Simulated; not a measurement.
# GaAg2Sn2, a composed functional with spin-orbit coupling: a self-consistent calculation at fixed positions

Program: an electronic-structure code (development build), plane waves with its own PAW datasets. The cell is a known structure type with other elements put in, then strained and with its atoms displaced. It was generated, and needn't be a real material.

## Input

Lengths are in Å, energies in eV and positions fractional. Keys for the starting density, mixing and convergence are left out.

```yaml
crystal:
  lattice:
    - [-0.039871, 4.675627, -0.216583]
    - [4.524995, -0.039871, 0.07265]
    - [2.156847, 2.573409, -5.579473]
  atoms:
    - { symbol: Ga, position: [0.005725, 0.987147, 0.001344] }
    - { symbol: Ag, position: [0.792286, 0.317603, 0.426253] }
    - { symbol: Ag, position: [0.191893, 0.774284, 0.521607] }
    - { symbol: Sn, position: [0.380054, 0.399816, 0.233006] }
    - { symbol: Sn, position: [0.612544, 0.631203, 0.761539] }
kpoints:
  mp_grid: { grid: [3, 3, 2], shift: [0, 0, 0] }
magnetization:
  noncollinear: true
  spin_orbit: true
scf:
  occupations: { method: methfessel_paxton, width: 0.026 }
hamiltonian:
  pseudopotentials: { kind: paw_fr }
  xc: { exchange: pbe, correlation: pbe, exx: { coeff: 0.214 } }
basis:
  ecutwfc: 420
```

## Result

The hybrid ran on the mesh above. Its free energy and density were then corrected to a 4×4×4 mesh, by adding the change that a PBE run showed between the two meshes.

- Free energy: -31016.8256 eV per cell, -6203.3651 eV per atom (its zero depends on the PAW datasets)
- Valence electrons: 79
- k-points at the start of the run: 10
- Spin: spinor wavefunctions, with every site's spin moment under 0.01 μB

Electrons near each atom are the smooth valence density's integral over a sphere (radii in Å: Ga 1.40, Ag 1.40, Sn 1.40). The spheres may overlap, only waves up to 11 Å⁻¹ are summed, and the values aren't ionic charges.

| Atom | Electrons |
|---|---|
| Ga 1 | 11.56 |
| Ag 2 | 18.22 |
| Ag 3 | 18.23 |
| Sn 4 | 12.47 |
| Sn 5 | 12.39 |

Long-wave Fourier components of the smooth valence density, as its integral over the cell times exp(-iG·r), in electrons:

| h k l | d, Å | Re | Im |
|---|---|---|---|
| 0 0 1 | 5.488 | -17.9 | -5.25 |
| 1 0 1 | 4.439 | -5.26 | -1.19 |
| 0 1 0 | 4.227 | -8.85 | 3.51 |
| 1 0 0 | 4.154 | 4.66 | -0.27 |
| 0 1 1 | 4.138 | -9.31 | 2.56 |
| 1 -1 0 | 3.271 | 1.84 | -7.75 |
| 1 1 1 | 3.221 | 0.45 | 1.32 |
| 1 0 2 | 3.016 | 12.5 | -2.49 |
| 1 -1 1 | 2.923 | 31.8 | 10.9 |
| 0 1 -1 | 2.888 | 27.4 | -4.84 |
| 1 1 2 | 2.830 | 33.5 | 2.31 |
| 0 1 2 | 2.803 | 28.8 | 0.39 |
| 1 0 -1 | 2.757 | 3.95 | 1.35 |
| 0 0 2 | 2.744 | 12.3 | 5.59 |

This state isn't known to be the ground state.
